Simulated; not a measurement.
# ZrF6Ca2, PBE: a self-consistent calculation at fixed positions

Program: an electronic-structure code (development build), plane waves with its own PAW datasets. The cell is a known structure type with other elements put in, at an estimated volume. It was generated, and needn't be a real material.

## Input

Lengths are in Å, energies in eV and positions fractional. Keys for the starting density, mixing and convergence are left out.

```yaml
crystal:
  lattice:
    - [2.69855, 4.674021, 0.0]
    - [-2.69855, 4.674021, 0.0]
    - [0.0, 0.0, 5.054931]
  atoms:
    - { symbol: Zr, position: [0.0, 0.0, 0.0] }
    - { symbol: F, position: [0.6724, 0.3276, 0.255] }
    - { symbol: F, position: [0.0, 0.6724, 0.255] }
    - { symbol: F, position: [0.3276, 0.0, 0.255] }
    - { symbol: F, position: [0.0, 0.3276, 0.745] }
    - { symbol: F, position: [0.3276, 0.6724, 0.745] }
    - { symbol: F, position: [0.6724, 0.0, 0.745] }
    - { symbol: Ca, position: [0.3333, 0.3334, 0.5] }
    - { symbol: Ca, position: [0.6667, 0.6666, 0.5] }
kpoints:
  mp_grid: { grid: [4, 4, 4], shift: [0.0, 0.0, 0.0] }
magnetization:
  spin_polarized: false
scf:
  occupations: { method: gaussian, width: 0.2227 }
  lower_state_search: "off"
hamiltonian:
  pseudopotentials: { kind: paw }
  xc: pbe
basis:
  ecutwfc: 420
```

## Result

- Free energy: -12679.6024 eV per cell, -1408.8447 eV per atom (its zero depends on the PAW datasets)
- Energy extrapolated to zero smearing: -12679.4580 eV per cell
- Valence electrons: 74
- k-points at the start of the run: 24
- Spin: not polarised

Electrons near each atom are the smooth valence density's integral over a sphere (radii in Å: Zr 1.40, F 0.96, Ca 1.40). The spheres may overlap, only waves up to 11 Å⁻¹ are summed, and the values aren't ionic charges.

| Atom | Electrons |
|---|---|
| Zr 1 | 10.21 |
| F 2 | 6.76 |
| F 3 | 6.76 |
| F 4 | 6.76 |
| F 5 | 6.76 |
| F 6 | 6.76 |
| F 7 | 6.76 |
| Ca 8 | 8.85 |
| Ca 9 | 8.85 |

Long-wave Fourier components of the smooth valence density, as its integral over the cell times exp(-iG·r), in electrons:

| h k l | d, Å | Re | Im |
|---|---|---|---|
| 0 0 1 | 5.055 | -7.70 | 0.00 |
| 0 1 0 | 4.674 | 1.91 | 0.00 |
| 1 0 0 | 4.674 | 1.92 | 0.00 |
| 1 1 0 | 4.674 | 1.92 | 0.00 |
| 0 1 1 | 3.432 | 13.1 | 0.00 |
| 0 1 -1 | 3.432 | 13.1 | 0.00 |
| 1 0 1 | 3.432 | 13.1 | 0.00 |
| 1 0 -1 | 3.432 | 13.1 | 0.00 |
| 1 1 1 | 3.432 | 13.1 | 0.00 |
| 1 1 -1 | 3.432 | 13.1 | 0.00 |
| 1 -1 0 | 2.699 | 0.12 | 0.00 |
| 1 2 0 | 2.699 | 0.12 | 0.00 |
| 2 1 0 | 2.699 | 0.11 | 0.00 |
| 0 0 2 | 2.527 | -15.0 | 0.00 |

This state isn't known to be the ground state.
